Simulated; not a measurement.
# As4BrO6K, revPBE: a self-consistent calculation at fixed positions

Program: an electronic-structure code (development build), plane waves with its own PAW datasets. The cell is a known structure type with other elements put in, at an estimated volume, with no exact symmetry. It was generated, and needn't be a real material.

## Input

Lengths are in Å, energies in eV and positions fractional. Keys for the starting density, mixing and convergence are left out.

```yaml
crystal:
  lattice:
    - [2.65615767, 4.52383291, -0.00893087]
    - [-2.62402237, 4.50527924, -0.01990392]
    - [0.01871182, -0.02838998, 9.13859955]
  atoms:
    - { symbol: As, position: [0.335867, 0.33039, 0.210712] }
    - { symbol: As, position: [0.682146, 0.666554, 0.202746] }
    - { symbol: As, position: [0.353638, 0.335425, 0.791387] }
    - { symbol: As, position: [0.664984, 0.671458, 0.792104] }
    - { symbol: Br, position: [0.006731, 0.989556, 0.000768] }
    - { symbol: O, position: [0.50641, 0.500258, 0.320863] }
    - { symbol: O, position: [0.495847, 0.002064, 0.321291] }
    - { symbol: O, position: [0.990494, 0.507885, 0.317285] }
    - { symbol: O, position: [0.017141, 0.485617, 0.680598] }
    - { symbol: O, position: [0.502309, 0.993097, 0.69285] }
    - { symbol: O, position: [0.483835, 0.514189, 0.682485] }
    - { symbol: K, position: [0.994932, 0.012328, 0.494077] }
kpoints:
  mp_grid: { grid: [4, 4, 2], shift: [0.0, 0.5, 0.5] }
magnetization:
  spin_polarized: false
scf:
  occupations: { method: fermi_dirac }
  lower_state_search: "off"
hamiltonian:
  pseudopotentials: { kind: paw }
  xc: revpbe
basis:
  ecutwfc: 420
```

## Result

- Free energy: -27182.4770 eV per cell, -2265.2064 eV per atom (its zero depends on the PAW datasets)
- Energy extrapolated to zero smearing: -27182.4770 eV per cell
- Valence electrons: 112
- k-points at the start of the run: 16
- Spin: not polarised

Electrons near each atom are the smooth valence density's integral over a sphere (radii in Å: As 1.40, Br 1.40, O 0.95, K 1.40). The spheres may overlap, only waves up to 11 Å⁻¹ are summed, and the values aren't ionic charges.

| Atom | Electrons |
|---|---|
| As 1 | 14.88 |
| As 2 | 14.86 |
| As 3 | 15.24 |
| As 4 | 15.03 |
| Br 5 | 6.04 |
| O 6 | 5.72 |
| O 7 | 5.75 |
| O 8 | 5.79 |
| O 9 | 5.71 |
| O 10 | 5.86 |
| O 11 | 5.84 |
| K 12 | 7.79 |

Long-wave Fourier components of the smooth valence density, as its integral over the cell times exp(-iG·r), in electrons:

| h k l | d, Å | Re | Im |
|---|---|---|---|
| 0 0 1 | 9.138 | -1.25 | -0.04 |
| 1 0 0 | 4.572 | -23.9 | 0.76 |
| 0 0 2 | 4.569 | -50.8 | 0.81 |
| 0 1 0 | 4.544 | -23.0 | 0.36 |
| 1 1 0 | 4.514 | -23.0 | 0.95 |
| 1 0 1 | 4.090 | -3.13 | -1.81 |
| 1 0 -1 | 4.088 | -5.12 | 3.34 |
| 0 1 -1 | 4.080 | -2.93 | 1.31 |
| 0 1 1 | 4.058 | -3.95 | 1.02 |
| 1 1 -1 | 4.058 | -3.64 | -1.31 |
| 1 1 1 | 4.037 | -4.48 | 2.12 |
| 0 1 -2 | 3.233 | 31.1 | -1.08 |
| 1 0 2 | 3.233 | 32.7 | -1.43 |
| 1 0 -2 | 3.231 | 33.4 | 1.21 |

This state isn't known to be the ground state.
